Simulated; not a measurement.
# Pr2Pd2K2O5, r2SCAN: a self-consistent calculation at fixed positions

Program: an electronic-structure code (development build), plane waves with its own PAW datasets. The cell is a crystal's, with a point defect. It was generated, and needn't be a real material.

## Input

Lengths are in Å, energies in eV and positions fractional. Keys for the starting density, mixing and convergence are left out.

```yaml
crystal:
  lattice:
    - [-0.086064, 3.998672, -0.052656]
    - [6.942653, -2.143537, -0.250124]
    - [2.306907, 0.052857, -7.544837]
  atoms:
    - { symbol: Pr, position: [0.632992, 0.30006, 0.916403] }
    - { symbol: Pr, position: [0.350481, 0.707764, 0.080381] }
    - { symbol: Pd, position: [0.020483, 0.013589, 0.220274] }
    - { symbol: Pd, position: [0.985745, 0.97127, 0.768307] }
    - { symbol: K, position: [0.370132, 0.737038, 0.555462] }
    - { symbol: K, position: [0.678995, 0.288941, 0.437667] }
    - { symbol: O, position: [0.834818, 0.678062, 0.854998] }
    - { symbol: O, position: [0.50924, 0.992492, 0.816667] }
    - { symbol: O, position: [0.526025, 0.011107, 0.203776] }
    - { symbol: O, position: [0.136727, 0.286468, 0.729204] }
    - { symbol: O, position: [0.863511, 0.716066, 0.282212] }
kpoints:
  mp_grid: { grid: [5, 3, 3], shift: [0.0, 0.5, 0.5] }
magnetization:
  spin_polarized: false
scf:
  occupations: { method: fermi_dirac, width: 0.0539 }
  lower_state_search: standard
hamiltonian:
  pseudopotentials: { kind: paw }
  xc: r2scan
basis:
  ecutwfc: 500
```

## Result

- Free energy: -33800.4026 eV per cell, -3072.7639 eV per atom (its zero depends on the PAW datasets)
- Energy extrapolated to zero smearing: -33800.2840 eV per cell
- Valence electrons: 110
- k-points at the start of the run: 23
- Spin: not polarised

Electrons near each atom are the smooth valence density's integral over a sphere (radii in Å: Pr 1.40, Pd 1.40, K 1.40, O 0.95). The spheres may overlap, only waves up to 11 Å⁻¹ are summed, and the values aren't ionic charges.

| Atom | Electrons |
|---|---|
| Pr 1 | 10.31 |
| Pr 2 | 10.32 |
| Pd 3 | 17.64 |
| Pd 4 | 17.69 |
| K 5 | 7.85 |
| K 6 | 7.84 |
| O 7 | 5.67 |
| O 8 | 5.70 |
| O 9 | 5.70 |
| O 10 | 5.60 |
| O 11 | 5.65 |

Long-wave Fourier components of the smooth valence density, as its integral over the cell times exp(-iG·r), in electrons:

| h k l | d, Å | Re | Im |
|---|---|---|---|
| 0 0 1 | 7.444 | 15.0 | 4.39 |
| 0 1 0 | 6.511 | 30.2 | 6.85 |
| 0 1 1 | 5.979 | 11.1 | 0.43 |
| 0 1 -1 | 4.253 | -0.41 | 4.52 |
| 1 -1 0 | 3.873 | 9.01 | -5.00 |
| 0 1 2 | 3.822 | -23.0 | -5.57 |
| 1 0 0 | 3.768 | 10.2 | 5.42 |
| 0 0 2 | 3.722 | -27.6 | 5.16 |
| 1 0 1 | 3.541 | -0.61 | 2.72 |
| 1 -1 -1 | 3.540 | 3.59 | -6.31 |
| 0 2 1 | 3.429 | -4.39 | -6.15 |
| 1 -1 1 | 3.340 | 0.83 | -0.07 |
| 0 2 0 | 3.256 | 0.76 | 0.46 |
| 1 0 -1 | 3.207 | -0.46 | -0.37 |

This state isn't known to be the ground state.
